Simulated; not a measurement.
# Yb2B2O6, PBE: a self-consistent calculation at fixed positions

Program: an electronic-structure code (development build), plane waves with its own PAW datasets. The cell is strained, with displaced atoms. It was generated, and needn't be a real material.

## Input

Lengths are in Å, energies in eV and positions fractional. Keys for the starting density, mixing and convergence are left out.

```yaml
crystal:
  lattice:
    - [2.409275, 4.154237, 0.061152]
    - [-2.420611, 4.160782, 0.016939]
    - [0.05261, -2.721878, 5.535542]
  atoms:
    - { symbol: Yb, position: [0.99444, 0.995266, 0.99424] }
    - { symbol: Yb, position: [0.495018, 0.49964, 0.482664] }
    - { symbol: B, position: [0.263362, 0.271491, 0.766647] }
    - { symbol: B, position: [0.742657, 0.754786, 0.246508] }
    - { symbol: O, position: [0.543094, 0.234939, 0.738803] }
    - { symbol: O, position: [0.958464, 0.523388, 0.733724] }
    - { symbol: O, position: [0.258138, 0.970844, 0.740284] }
    - { symbol: O, position: [0.486972, 0.750381, 0.255602] }
    - { symbol: O, position: [0.037795, 0.447778, 0.237695] }
    - { symbol: O, position: [0.754234, 0.02736, 0.246267] }
kpoints:
  mp_grid: { grid: [5, 5, 3], shift: [0.5, 0.0, 0.0] }
magnetization:
  spin_polarized: false
scf:
  occupations: { method: fermi_dirac }
  lower_state_search: "off"
hamiltonian:
  pseudopotentials: { kind: paw }
  xc: pbe
basis:
  ecutwfc: 420
```

## Result

- Free energy: -31318.2030 eV per cell, -3131.8203 eV per atom (its zero depends on the PAW datasets)
- Energy extrapolated to zero smearing: -31317.9534 eV per cell
- Valence electrons: 90
- k-points at the start of the run: 38
- Spin: not polarised

Electrons near each atom are the smooth valence density's integral over a sphere (radii in Å: Yb 1.40, B 1.15, O 0.95). The spheres may overlap, only waves up to 11 Å⁻¹ are summed, and the values aren't ionic charges.

| Atom | Electrons |
|---|---|
| Yb 1 | 22.17 |
| Yb 2 | 22.20 |
| B 3 | 5.49 |
| B 4 | 5.79 |
| O 5 | 5.94 |
| O 6 | 5.90 |
| O 7 | 5.86 |
| O 8 | 6.03 |
| O 9 | 5.85 |
| O 10 | 5.96 |

Long-wave Fourier components of the smooth valence density, as the integral over the cell of the density times exp(-iG·r), in electrons:

| h k l | d, Å | Re | Im |
|---|---|---|---|
| 0 0 1 | 5.560 | -0.58 | -1.54 |
| 1 0 0 | 4.070 | -0.44 | 1.17 |
| 0 1 0 | 4.050 | 0.51 | -0.31 |
| 1 1 -1 | 4.016 | 0.17 | 2.02 |
| 1 1 0 | 3.748 | 26.3 | 0.90 |
| 0 1 -1 | 3.747 | 27.3 | -2.27 |
| 1 0 -1 | 3.694 | 27.8 | -1.10 |
| 1 0 1 | 2.986 | 40.3 | 3.23 |
| 0 1 1 | 2.943 | 39.6 | 2.72 |
| 1 1 -2 | 2.917 | 39.8 | -3.52 |
| 0 0 2 | 2.780 | 2.90 | 2.10 |
| 1 1 1 | 2.626 | -0.19 | -0.20 |
| 0 1 -2 | 2.616 | 0.48 | 2.49 |
| 1 0 -2 | 2.574 | 0.55 | 2.43 |

This state isn't known to be the ground state.
